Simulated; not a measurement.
# F6CoIr, r2SCAN with spin-orbit coupling: a self-consistent calculation at fixed positions

Program: an electronic-structure code (development build), plane waves with its own PAW datasets. The cell is a known structure type with other elements put in, at an estimated volume. It was generated, and needn't be a real material.

## Input

Lengths are in Å, energies in eV and positions fractional. Keys for the starting density, mixing and convergence are left out.

```yaml
crystal:
  lattice:
    - [4.298801, 0.0, 0.0]
    - [-0.511229, 4.268295, 0.0]
    - [-0.511229, -0.576117, 4.229234]
  atoms:
    - { symbol: F, position: [0.272, 0.272, 0.861] }
    - { symbol: F, position: [0.861, 0.272, 0.272] }
    - { symbol: F, position: [0.272, 0.861, 0.272] }
    - { symbol: F, position: [0.728, 0.728, 0.139] }
    - { symbol: F, position: [0.728, 0.139, 0.728] }
    - { symbol: F, position: [0.139, 0.728, 0.728] }
    - { symbol: Co, position: [0.5, 0.5, 0.5] }
    - { symbol: Ir, position: [0.0, 0.0, 0.0] }
kpoints:
  mp_grid: { grid: [4, 4, 4], shift: [0.0, 0.0, 0.0] }
magnetization:
  noncollinear: true
  spin_orbit: true
scf:
  occupations: { method: fermi_dirac }
hamiltonian:
  pseudopotentials: { kind: paw_fr }
  xc: r2scan
basis:
  ecutwfc: 500
```

## Result

- Free energy: -21901.5598 eV per cell, -2737.6950 eV per atom (its zero depends on the PAW datasets)
- Energy extrapolated to zero smearing: -21901.4326 eV per cell
- Valence electrons: 76
- k-points at the start of the run: 13
- Spin: spinor wavefunctions, with every site's spin moment under 0.01 μB

Electrons near each atom are the smooth valence density's integral over a sphere (radii in Å: F 0.96, Co 1.39, Ir 1.40). The spheres may overlap, only waves up to 11 Å⁻¹ are summed, and the values aren't ionic charges.

| Atom | Electrons |
|---|---|
| F 1 | 6.92 |
| F 2 | 6.92 |
| F 3 | 6.92 |
| F 4 | 6.92 |
| F 5 | 6.92 |
| F 6 | 6.92 |
| Co 7 | 15.93 |
| Ir 8 | 18.90 |

Long-wave Fourier components of the smooth valence density, as its integral over the cell times exp(-iG·r), in electrons:

| h k l | d, Å | Re | Im |
|---|---|---|---|
| 0 0 1 | 4.229 | 2.74 | 0.00 |
| 1 0 0 | 4.229 | 2.74 | 0.00 |
| 0 1 0 | 4.229 | 2.74 | 0.00 |
| 0 1 -1 | 3.215 | 15.4 | 0.00 |
| 1 0 -1 | 3.215 | 15.4 | 0.00 |
| 1 -1 0 | 3.215 | 15.4 | 0.00 |
| 0 1 1 | 2.807 | 25.1 | 0.00 |
| 1 0 1 | 2.807 | 25.1 | 0.00 |
| 1 1 0 | 2.807 | 25.1 | 0.00 |
| 1 1 -1 | 2.560 | 5.46 | 0.00 |
| 1 -1 1 | 2.560 | 5.46 | 0.00 |
| 1 -1 -1 | 2.560 | 5.46 | 0.00 |
| 1 1 1 | 2.167 | -25.3 | 0.00 |
| 0 0 2 | 2.115 | -1.30 | 0.00 |

A later search on this cell and these settings reached a state 287 meV per atom lower, so the state above isn't the ground state.
